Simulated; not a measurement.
# SrN2C, r2SCAN: a self-consistent calculation at fixed positions

Program: an electronic-structure code (development build), plane waves with its own PAW datasets. The cell is strained, with displaced atoms. It was generated, and needn't be a real material.

## Input

Lengths are in Å, energies in eV and positions fractional. Keys for the starting density, mixing and convergence are left out.

```yaml
crystal:
  lattice:
    - [1.95293, 3.381194, -0.003731]
    - [-1.9715, 3.391915, 0.01371]
    - [-1.987299, 1.141472, 4.97487]
  atoms:
    - { symbol: Sr, position: [0.511877, 0.009171, 0.491946] }
    - { symbol: "N", position: [0.058357, 0.841257, 0.260148] }
    - { symbol: "N", position: [0.928591, 0.174722, 0.771388] }
    - { symbol: C, position: [0.027376, 0.976552, 0.993246] }
kpoints:
  mp_grid: { grid: [6, 6, 4], shift: [0.0, 0.5, 0.5] }
magnetization:
  spin_polarized: false
scf:
  occupations: { method: fermi_dirac }
  lower_state_search: "off"
hamiltonian:
  pseudopotentials: { kind: paw }
  xc: r2scan
basis:
  ecutwfc: 500
```

## Result

- Free energy: -4579.2192 eV per cell, -1144.8048 eV per atom (its zero depends on the PAW datasets)
- Energy extrapolated to zero smearing: -4579.2192 eV per cell
- Valence electrons: 24
- k-points at the start of the run: 72
- Spin: not polarised

Electrons near each atom are the smooth valence density's integral over a sphere (radii in Å: Sr 1.40, N 1.02, C 1.06). The spheres may overlap, only waves up to 11 Å⁻¹ are summed, and the values aren't ionic charges.

| Atom | Electrons |
|---|---|
| Sr 1 | 8.09 |
| N 2 | 5.18 |
| N 3 | 5.61 |
| C 4 | 5.34 |

Long-wave Fourier components of the smooth valence density, as the integral over the cell of the density times exp(-iG·r), in electrons:

| h k l | d, Å | Re | Im |
|---|---|---|---|
| 0 0 1 | 4.964 | -3.80 | -0.37 |
| 0 1 1 | 3.325 | 3.78 | -0.50 |
| 1 1 0 | 3.300 | 3.28 | 0.55 |
| 1 0 0 | 3.299 | 4.11 | 0.29 |
| 1 0 -1 | 3.091 | 9.99 | -0.62 |
| 1 1 1 | 3.086 | 11.5 | -0.83 |
| 0 1 0 | 3.085 | 10.6 | -0.16 |
| 0 1 2 | 2.524 | 2.81 | 1.21 |
| 1 1 -1 | 2.502 | 1.94 | -1.13 |
| 1 0 1 | 2.498 | 3.20 | -0.10 |
| 0 0 2 | 2.482 | -0.49 | 1.72 |
| 1 0 -2 | 2.244 | -6.09 | -1.01 |
| 1 1 2 | 2.240 | -5.42 | 1.08 |
| 0 1 -1 | 2.231 | -5.88 | 0.12 |

This state isn't known to be the ground state.
